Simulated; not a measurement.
# SeSr, PBE: a self-consistent calculation at fixed positions

Program: an electronic-structure code (development build), plane waves with its own PAW datasets. The cell is a known structure type with other elements put in, at an estimated volume. It was generated, and needn't be a real material.

## Input

Lengths are in Å, energies in eV and positions fractional. Keys for the starting density, mixing and convergence are left out.

```yaml
crystal:
  lattice:
    - [0.0, 2.922828, 2.922828]
    - [2.922828, 0.0, 2.922828]
    - [2.922828, 2.922828, 0.0]
  atoms:
    - { symbol: Se, position: [0.0, 0.0, 0.0] }
    - { symbol: Sr, position: [0.5, 0.5, 0.5] }
kpoints:
  mp_grid: { grid: [5, 5, 5], shift: [0.0, 0.0, 0.0] }
magnetization:
  spin_polarized: false
scf:
  occupations: { method: fermi_dirac, width: 0.0446 }
  lower_state_search: "off"
hamiltonian:
  pseudopotentials: { kind: paw }
  xc: pbe
basis:
  ecutwfc: 420
```

## Result

- Free energy: -9016.9702 eV per cell, -4508.4851 eV per atom (its zero depends on the PAW datasets)
- Energy extrapolated to zero smearing: -9016.9702 eV per cell
- Valence electrons: 26
- k-points at the start of the run: 10
- Spin: not polarised

Electrons near each atom are the smooth valence density's integral over a sphere (radii in Å: Se 1.40, Sr 1.40). The spheres may overlap, only waves up to 11 Å⁻¹ are summed, and the values aren't ionic charges.

| Atom | Electrons |
|---|---|
| Se 1 | 15.28 |
| Sr 2 | 8.21 |

Long-wave Fourier components of the smooth valence density, as its integral over the cell times exp(-iG·r), in electrons:

| h k l | d, Å | Re | Im |
|---|---|---|---|
| 0 0 1 | 3.375 | 6.51 | 0.00 |
| 0 1 0 | 3.375 | 6.51 | 0.00 |
| 1 0 0 | 3.375 | 6.51 | 0.00 |
| 1 1 1 | 3.375 | 6.51 | 0.00 |
| 0 1 1 | 2.923 | 15.3 | 0.00 |
| 1 0 1 | 2.923 | 15.3 | 0.00 |
| 1 1 0 | 2.923 | 15.3 | 0.00 |
| 0 1 -1 | 2.067 | 10.5 | 0.00 |
| 1 0 -1 | 2.067 | 10.5 | 0.00 |
| 1 1 2 | 2.067 | 10.5 | 0.00 |
| 1 -1 0 | 2.067 | 10.5 | 0.00 |
| 1 2 1 | 2.067 | 10.5 | 0.00 |
| 2 1 1 | 2.067 | 10.5 | 0.00 |
| 0 1 2 | 1.762 | 5.13 | 0.00 |

This state isn't known to be the ground state.
